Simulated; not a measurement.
# Mn2As2Zn, r2SCAN +U: a self-consistent calculation at fixed positions

Program: an electronic-structure code (development build), plane waves with its own PAW datasets. The cell matches entry 1536588 of the Crystallography Open Database, at 0.989 times its volume per atom.

## Input

Lengths are in Å, energies in eV and positions fractional. Keys for the starting density, mixing and convergence are left out.

```yaml
crystal:
  lattice:
    - [4.084092, 0.0, 0.0]
    - [-2.042046, 3.536929, 0.0]
    - [0.0, 0.0, 6.548098]
  atoms:
    - { symbol: Mn, position: [0.3333, 0.6667, 0.36944] }
    - { symbol: Mn, position: [0.6667, 0.3333, 0.63056] }
    - { symbol: As, position: [0.3333, 0.6667, 0.76793] }
    - { symbol: As, position: [0.6667, 0.3333, 0.23207] }
    - { symbol: Zn, position: [0.0, 0.0, 0.0] }
kpoints:
  mp_grid: { grid: [5, 5, 3], shift: [0.0, 0.0, 0.0] }
magnetization:
  spin_polarized: false
scf:
  occupations: { method: fermi_dirac, width: 0.0636 }
  lower_state_search: "off"
hamiltonian:
  pseudopotentials: { kind: paw }
  xc: r2scan
  hubbard:
    projectors: all-electron-ortho-atomic
    sites: [{ species: Mn, l: d, u_eff: 5.46 }]
basis:
  ecutwfc: 500
```

## Result

- Free energy: -20851.8905 eV per cell, -4170.3781 eV per atom (its zero depends on the PAW datasets)
- Energy extrapolated to zero smearing: -20851.8767 eV per cell
- Valence electrons: 72
- k-points at the start of the run: 24
- Spin: not polarised

Electrons near each atom are the smooth valence density's integral over a sphere (radii in Å: Mn 1.40, As 1.40, Zn 1.40). The spheres may overlap, only waves up to 11 Å⁻¹ are summed, and the values aren't ionic charges.

| Atom | Electrons |
|---|---|
| Mn 1 | 14.31 |
| Mn 2 | 14.31 |
| As 3 | 14.19 |
| As 4 | 14.19 |
| Zn 5 | 10.89 |

Eigenvalues of the Hubbard occupation matrices (for one spin):

- Mn 1 3d: 0.07 0.07 0.84 0.96 0.96
- Mn 2 3d: 0.07 0.07 0.84 0.96 0.96

Long-wave Fourier components of the smooth valence density, as its integral over the cell times exp(-iG·r), in electrons:

| h k l | d, Å | Re | Im |
|---|---|---|---|
| 0 0 1 | 6.548 | -4.68 | 0.00 |
| 0 1 0 | 3.537 | -13.4 | 0.00 |
| 1 0 0 | 3.537 | -13.4 | 0.00 |
| 1 -1 0 | 3.537 | -13.4 | 0.00 |
| 0 0 2 | 3.274 | -13.8 | 0.00 |
| 0 1 1 | 3.112 | 10.4 | 0.00 |
| 0 1 -1 | 3.112 | 18.9 | 0.00 |
| 1 0 1 | 3.112 | 18.9 | 0.00 |
| 1 0 -1 | 3.112 | 10.4 | 0.00 |
| 1 -1 1 | 3.112 | 10.4 | 0.00 |
| 1 -1 -1 | 3.112 | 18.9 | 0.00 |
| 0 1 2 | 2.403 | -2.49 | 0.00 |
| 0 1 -2 | 2.403 | 34.8 | 0.00 |
| 1 0 2 | 2.403 | 34.8 | 0.00 |

A later search on this cell and these settings reached a state 53 meV per atom lower, so the state above isn't the ground state.
